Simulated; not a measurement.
# Yb2S6La2, r2SCAN: a self-consistent calculation at fixed positions

Program: an electronic-structure code (development build), plane waves with its own PAW datasets. The cell is strained, with displaced atoms. It was generated, and needn't be a real material.

## Input

Lengths are in Å, energies in eV and positions fractional. Keys for the starting density, mixing and convergence are left out.

```yaml
crystal:
  lattice:
    - [3.940928, -0.040992, -0.031568]
    - [2.036447, -6.355224, -0.148567]
    - [0.076544, -0.200015, -9.509886]
  atoms:
    - { symbol: Yb, position: [0.984458, 0.998967, 0.010649] }
    - { symbol: Yb, position: [0.972971, 0.990841, 0.494842] }
    - { symbol: S, position: [0.380301, 0.297354, 0.934862] }
    - { symbol: S, position: [0.661515, 0.716191, 0.428058] }
    - { symbol: S, position: [0.620332, 0.713399, 0.057602] }
    - { symbol: S, position: [0.366972, 0.257956, 0.553168] }
    - { symbol: S, position: [0.10661, 0.833636, 0.756064] }
    - { symbol: S, position: [0.889632, 0.162198, 0.25766] }
    - { symbol: La, position: [0.725624, 0.531901, 0.744451] }
    - { symbol: La, position: [0.288435, 0.486809, 0.250358] }
kpoints:
  mp_grid: { grid: [5, 3, 2], shift: [0.5, 0.0, 0.5] }
magnetization:
  spin_polarized: false
scf:
  occupations: { method: fermi_dirac }
  lower_state_search: standard
hamiltonian:
  pseudopotentials: { kind: paw }
  xc: r2scan
basis:
  ecutwfc: 500
```

## Result

- Free energy: -45597.8076 eV per cell, -4559.7808 eV per atom (its zero depends on the PAW datasets)
- Energy extrapolated to zero smearing: -45597.5946 eV per cell
- Valence electrons: 106
- k-points at the start of the run: 15
- Spin: not polarised

Electrons near each atom are the smooth valence density's integral over a sphere (radii in Å: Yb 1.40, S 1.32, La 1.40). The spheres may overlap, only waves up to 11 Å⁻¹ are summed, and the values aren't ionic charges.

| Atom | Electrons |
|---|---|
| Yb 1 | 22.02 |
| Yb 2 | 22.13 |
| S 3 | 5.35 |
| S 4 | 5.40 |
| S 5 | 5.40 |
| S 6 | 5.36 |
| S 7 | 5.51 |
| S 8 | 5.55 |
| La 9 | 8.14 |
| La 10 | 8.15 |

Long-wave Fourier components of the smooth valence density, as its integral over the cell times exp(-iG·r), in electrons:

| h k l | d, Å | Re | Im |
|---|---|---|---|
| 0 0 1 | 9.503 | -0.41 | -2.63 |
| 0 1 0 | 6.330 | 27.8 | 2.37 |
| 0 1 1 | 5.372 | -4.20 | -2.11 |
| 0 1 -1 | 5.169 | 2.23 | 1.54 |
| 0 0 2 | 4.751 | 29.7 | 0.02 |
| 0 1 2 | 3.878 | 42.1 | -1.28 |
| 1 1 0 | 3.784 | 35.0 | 6.38 |
| 1 0 0 | 3.740 | 30.0 | 5.48 |
| 0 1 -2 | 3.726 | 41.3 | 1.42 |
| 1 1 1 | 3.549 | 5.67 | -4.58 |
| 1 0 1 | 3.483 | -2.13 | -3.13 |
| 1 1 -1 | 3.483 | -1.92 | 0.55 |
| 1 0 -1 | 3.478 | 0.71 | -0.46 |
| 0 0 3 | 3.168 | 0.44 | -5.27 |

This state isn't known to be the ground state.
